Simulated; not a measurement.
# Sr2O6NH3, PBE: a self-consistent calculation at fixed positions

Program: an electronic-structure code (development build), plane waves with its own PAW datasets. The cell is disordered. It was generated, and needn't be a real material.

## Input

Lengths are in Å, energies in eV and positions fractional. Keys for the starting density, mixing and convergence are left out.

```yaml
crystal:
  lattice:
    - [4.944159, -0.298725, 0.225415]
    - [0.568707, 4.682575, 0.602958]
    - [0.239074, -0.001494, 6.239107]
  atoms:
    - { symbol: Sr, position: [0.36514, 0.159477, 0.20845] }
    - { symbol: Sr, position: [0.545404, 0.571675, 0.610297] }
    - { symbol: O, position: [0.230704, 0.668325, 0.976314] }
    - { symbol: O, position: [0.804642, 0.110289, 0.833851] }
    - { symbol: O, position: [0.025848, 0.587088, 0.764887] }
    - { symbol: "N", position: [0.253889, 0.06111, 0.799301] }
    - { symbol: O, position: [0.976884, 0.622326, 0.211957] }
    - { symbol: O, position: [0.894505, 0.926088, 0.370993] }
    - { symbol: O, position: [0.731891, 0.543586, 0.017281] }
    - { symbol: H, position: [0.849292, 0.204372, 0.06951] }
    - { symbol: H, position: [0.022053, 0.918408, 0.037599] }
    - { symbol: H, position: [0.079864, 0.278899, 0.622364] }
kpoints:
  mp_grid: { grid: [4, 4, 3], shift: [0.5, 0.5, 0.0] }
magnetization:
  spin_polarized: false
scf:
  occupations: { method: fermi_dirac }
  lower_state_search: "off"
hamiltonian:
  pseudopotentials: { kind: paw }
  xc: pbe
basis:
  ecutwfc: 420
```

## Result

- Free energy: -10904.3885 eV per cell, -908.6990 eV per atom (its zero depends on the PAW datasets)
- Energy extrapolated to zero smearing: -10904.2554 eV per cell
- Valence electrons: 64
- k-points at the start of the run: 24
- Spin: not polarised

Electrons near each atom are the smooth valence density's integral over a sphere (radii in Å: Sr 1.40, O 0.95, N 1.02, H 0.66). The spheres may overlap, only waves up to 11 Å⁻¹ are summed, and the values aren't ionic charges.

| Atom | Electrons |
|---|---|
| Sr 1 | 7.99 |
| Sr 2 | 7.98 |
| O 3 | 5.36 |
| O 4 | 5.33 |
| O 5 | 5.32 |
| N 6 | 4.30 |
| O 7 | 5.32 |
| O 8 | 5.38 |
| O 9 | 5.33 |
| H 10 | 0.46 |
| H 11 | 0.43 |
| H 12 | 0.47 |

Long-wave Fourier components of the smooth valence density, as its integral over the cell times exp(-iG·r), in electrons:

| h k l | d, Å | Re | Im |
|---|---|---|---|
| 0 0 1 | 6.172 | 10.3 | 3.14 |
| 1 0 0 | 4.933 | 7.18 | 1.03 |
| 0 1 0 | 4.707 | -4.83 | 5.89 |
| 1 0 1 | 4.005 | 3.15 | -3.63 |
| 0 1 1 | 3.994 | -3.03 | -4.22 |
| 1 0 -1 | 3.719 | 3.38 | -1.44 |
| 0 1 -1 | 3.534 | -2.92 | 3.53 |
| 1 1 0 | 3.504 | -0.33 | 4.10 |
| 1 -1 0 | 3.315 | 1.62 | -9.19 |
| 1 1 1 | 3.261 | 4.97 | 7.44 |
| 0 0 2 | 3.086 | -7.30 | 0.99 |
| 1 -1 -1 | 2.968 | -2.49 | -1.00 |
| 1 -1 1 | 2.875 | -16.6 | -8.21 |
| 1 1 -1 | 2.870 | -5.89 | -7.58 |

This state isn't known to be the ground state.
